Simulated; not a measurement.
# CdF6ZnAg2In4, LDA: a self-consistent calculation at fixed positions

Program: an electronic-structure code (development build), plane waves with its own PAW datasets. The cell is a stack of two films. It was generated, and needn't be a real material.

## Input

Lengths are in Å, energies in eV and positions fractional. Keys for the starting density, mixing and convergence are left out.

```yaml
crystal:
  lattice:
    - [5.332334, -0.012417, 0.014102]
    - [2.655408, 4.626829, -0.001968]
    - [0.025153, -0.018567, 9.57822]
  atoms:
    - { symbol: Cd, position: [0.493114, 0.822028, 0.046455] }
    - { symbol: F, position: [0.117706, 0.874548, 0.162629] }
    - { symbol: F, position: [0.836082, 0.4407, 0.161716] }
    - { symbol: F, position: [0.542645, 0.108473, 0.158229] }
    - { symbol: F, position: [0.518262, 0.447633, 0.379604] }
    - { symbol: F, position: [0.861517, 0.8423, 0.402472] }
    - { symbol: F, position: [0.143864, 0.190444, 0.373798] }
    - { symbol: Zn, position: [0.829778, 0.181089, 0.294974] }
    - { symbol: Ag, position: [0.042719, 0.206111, 0.801776] }
    - { symbol: Ag, position: [0.504886, 0.171254, 0.79283] }
    - { symbol: In, position: [0.496706, 0.737799, 0.682415] }
    - { symbol: In, position: [0.152721, 0.382871, 0.521206] }
    - { symbol: In, position: [0.053401, 0.684661, 0.91549] }
    - { symbol: In, position: [0.837501, 0.11071, 0.544806] }
kpoints:
  mp_grid: { grid: [4, 4, 2], shift: [0.5, 0.5, 0.5] }
magnetization:
  spin_polarized: false
scf:
  occupations: { method: fermi_dirac, width: 0.0291 }
  lower_state_search: "off"
hamiltonian:
  pseudopotentials: { kind: paw }
  xc: lda
basis:
  ecutwfc: 420
```

## Result

- Free energy: -52867.7551 eV per cell, -3776.2682 eV per atom (its zero depends on the PAW datasets)
- Energy extrapolated to zero smearing: -52867.7497 eV per cell
- Valence electrons: 164
- k-points at the start of the run: 16
- Spin: not polarised

Electrons near each atom are the smooth valence density's integral over a sphere (radii in Å: Cd 1.40, F 0.96, Zn 1.40, Ag 1.40, In 1.40). The spheres may overlap, only waves up to 11 Å⁻¹ are summed, and the values aren't ionic charges.

| Atom | Electrons |
|---|---|
| Cd 1 | 18.81 |
| F 2 | 6.66 |
| F 3 | 6.68 |
| F 4 | 6.68 |
| F 5 | 6.72 |
| F 6 | 6.73 |
| F 7 | 6.86 |
| Zn 8 | 12.65 |
| Ag 9 | 18.27 |
| Ag 10 | 18.28 |
| In 11 | 11.51 |
| In 12 | 12.04 |
| In 13 | 11.37 |
| In 14 | 11.81 |

Long-wave Fourier components of the smooth valence density, as its integral over the cell times exp(-iG·r), in electrons:

| h k l | d, Å | Re | Im |
|---|---|---|---|
| 0 0 1 | 9.578 | 3.14 | 9.34 |
| 0 0 2 | 4.789 | -10.7 | 8.34 |
| 0 1 0 | 4.633 | 22.0 | -21.7 |
| 1 0 0 | 4.631 | 1.52 | 4.64 |
| 1 1 0 | 4.612 | -0.85 | -11.0 |
| 1 0 1 | 4.180 | -1.09 | -11.3 |
| 0 1 -1 | 4.177 | -0.36 | 22.7 |
| 0 1 1 | 4.164 | 15.6 | 24.9 |
| 1 1 1 | 4.160 | -12.1 | -24.7 |
| 1 0 -1 | 4.159 | -28.9 | -1.29 |
| 1 1 -1 | 4.151 | -10.1 | 4.05 |
| 1 0 2 | 3.340 | 6.62 | 14.6 |
| 0 1 -2 | 3.336 | -30.1 | 31.9 |
| 1 1 2 | 3.326 | -28.0 | 7.24 |

This state isn't known to be the ground state.
